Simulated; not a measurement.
# PbCl2, a composed functional: a self-consistent calculation at fixed positions

Program: an electronic-structure code (development build), plane waves with its own PAW datasets. The cell is a known structure type with other elements put in, at an estimated volume. It was generated, and needn't be a real material.

## Input

Lengths are in Å, energies in eV and positions fractional. Keys for the starting density, mixing and convergence are left out.

```yaml
crystal:
  lattice:
    - [1.947721, 3.373551, 0.0]
    - [-1.947721, 3.373551, 0.0]
    - [0.0, -2.249031, 6.137372]
  atoms:
    - { symbol: Pb, position: [0.0, 0.0, 0.0] }
    - { symbol: Cl, position: [0.25, 0.25, 0.75] }
    - { symbol: Cl, position: [0.75, 0.75, 0.25] }
kpoints:
  mp_grid: { grid: [5, 5, 3], shift: [0.0, 0.0, 0.0] }
magnetization:
  spin_polarized: false
scf:
  occupations: { method: fermi_dirac }
  lower_state_search: "off"
hamiltonian:
  pseudopotentials: { kind: paw }
  xc:
    exchange: { pbe: { weight: 1.0, kappa: 0.877, mu: 0.2393 } }
    correlation: pbe
basis:
  ecutwfc: 420
```

## Result

- Free energy: -14113.9342 eV per cell, -4704.6447 eV per atom (its zero depends on the PAW datasets)
- Energy extrapolated to zero smearing: -14113.9342 eV per cell
- Valence electrons: 28
- k-points at the start of the run: 24
- Spin: not polarised

Electrons near each atom are the smooth valence density's integral over a sphere (radii in Å: Pb 1.40, Cl 1.28). The spheres may overlap, only waves up to 11 Å⁻¹ are summed, and the values aren't ionic charges.

| Atom | Electrons |
|---|---|
| Pb 1 | 11.98 |
| Cl 2 | 6.27 |
| Cl 3 | 6.27 |

Long-wave Fourier components of the smooth valence density, as the integral over the cell of the density times exp(-iG·r), in electrons:

| h k l | d, Å | Re | Im |
|---|---|---|---|
| 0 0 1 | 6.137 | 11.6 | 0.00 |
| 0 1 0 | 3.318 | 8.18 | 0.00 |
| 1 0 0 | 3.318 | 8.18 | 0.00 |
| 1 1 -1 | 3.318 | 8.18 | 0.00 |
| 0 1 -1 | 3.168 | 0.28 | 0.00 |
| 1 1 0 | 3.168 | 0.28 | 0.00 |
| 1 0 -1 | 3.168 | 0.28 | 0.00 |
| 0 0 2 | 3.069 | 0.42 | 0.00 |
| 0 1 1 | 2.721 | 12.8 | 0.00 |
| 1 0 1 | 2.721 | 12.8 | 0.00 |
| 1 1 -2 | 2.721 | 12.8 | 0.00 |
| 0 1 -2 | 2.487 | 5.93 | 0.00 |
| 1 1 1 | 2.487 | 5.93 | 0.00 |
| 1 0 -2 | 2.487 | 5.93 | 0.00 |

This state isn't known to be the ground state.
